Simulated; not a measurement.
# Se2Rh2, PBE: a self-consistent calculation at fixed positions

Program: an electronic-structure code (development build), plane waves with its own PAW datasets. The cell is strained, with displaced atoms. It was generated, and needn't be a real material.

## Input

Lengths are in Å, energies in eV and positions fractional. Keys for the starting density, mixing and convergence are left out.

```yaml
crystal:
  lattice:
    - [1.821372, 3.140961, -0.038353]
    - [-1.832654, 3.147474, -0.009241]
    - [-0.044107, -0.041632, 5.53263]
  atoms:
    - { symbol: Se, position: [0.237367, 0.404036, 0.289506] }
    - { symbol: Se, position: [0.641638, 0.673594, 0.714779] }
    - { symbol: Rh, position: [0.066502, 0.956826, 0.057561] }
    - { symbol: Rh, position: [0.017418, 0.950963, 0.496494] }
kpoints:
  mp_grid: { grid: [6, 6, 3], shift: [0.5, 0.5, 0.5] }
magnetization:
  spin_polarized: false
scf:
  occupations: { method: methfessel_paxton, width: 0.2318 }
  lower_state_search: "off"
hamiltonian:
  pseudopotentials: { kind: paw }
  xc: pbe
basis:
  ecutwfc: 420
```

## Result

- Free energy: -23742.0562 eV per cell, -5935.5141 eV per atom (its zero depends on the PAW datasets)
- Energy extrapolated to zero smearing: -23742.0543 eV per cell
- Valence electrons: 66
- k-points at the start of the run: 54
- Spin: not polarised

Electrons near each atom are the smooth valence density's integral over a sphere (radii in Å: Se 1.40, Rh 1.40). The spheres may overlap, only waves up to 11 Å⁻¹ are summed, and the values aren't ionic charges.

| Atom | Electrons |
|---|---|
| Se 1 | 16.05 |
| Se 2 | 15.37 |
| Rh 3 | 16.58 |
| Rh 4 | 17.15 |

Long-wave Fourier components of the smooth valence density, as its integral over the cell times exp(-iG·r), in electrons:

| h k l | d, Å | Re | Im |
|---|---|---|---|
| 0 0 1 | 5.532 | -7.43 | -5.43 |
| 0 1 0 | 3.164 | 7.04 | 10.1 |
| 1 0 0 | 3.154 | 15.1 | -8.21 |
| 1 1 0 | 3.144 | 10.5 | -1.00 |
| 0 0 2 | 2.766 | -0.82 | -5.75 |
| 1 0 -1 | 2.765 | 19.0 | 8.66 |
| 0 1 1 | 2.754 | -10.8 | -1.20 |
| 1 1 -1 | 2.751 | -14.4 | -1.74 |
| 0 1 -1 | 2.739 | 16.0 | -1.00 |
| 1 1 1 | 2.716 | 18.1 | -4.65 |
| 1 0 1 | 2.715 | -19.1 | -12.3 |
| 1 0 -2 | 2.102 | 11.4 | -0.03 |
| 1 1 -2 | 2.092 | 26.8 | 7.32 |
| 0 1 2 | 2.089 | 27.7 | -4.65 |

This state isn't known to be the ground state.
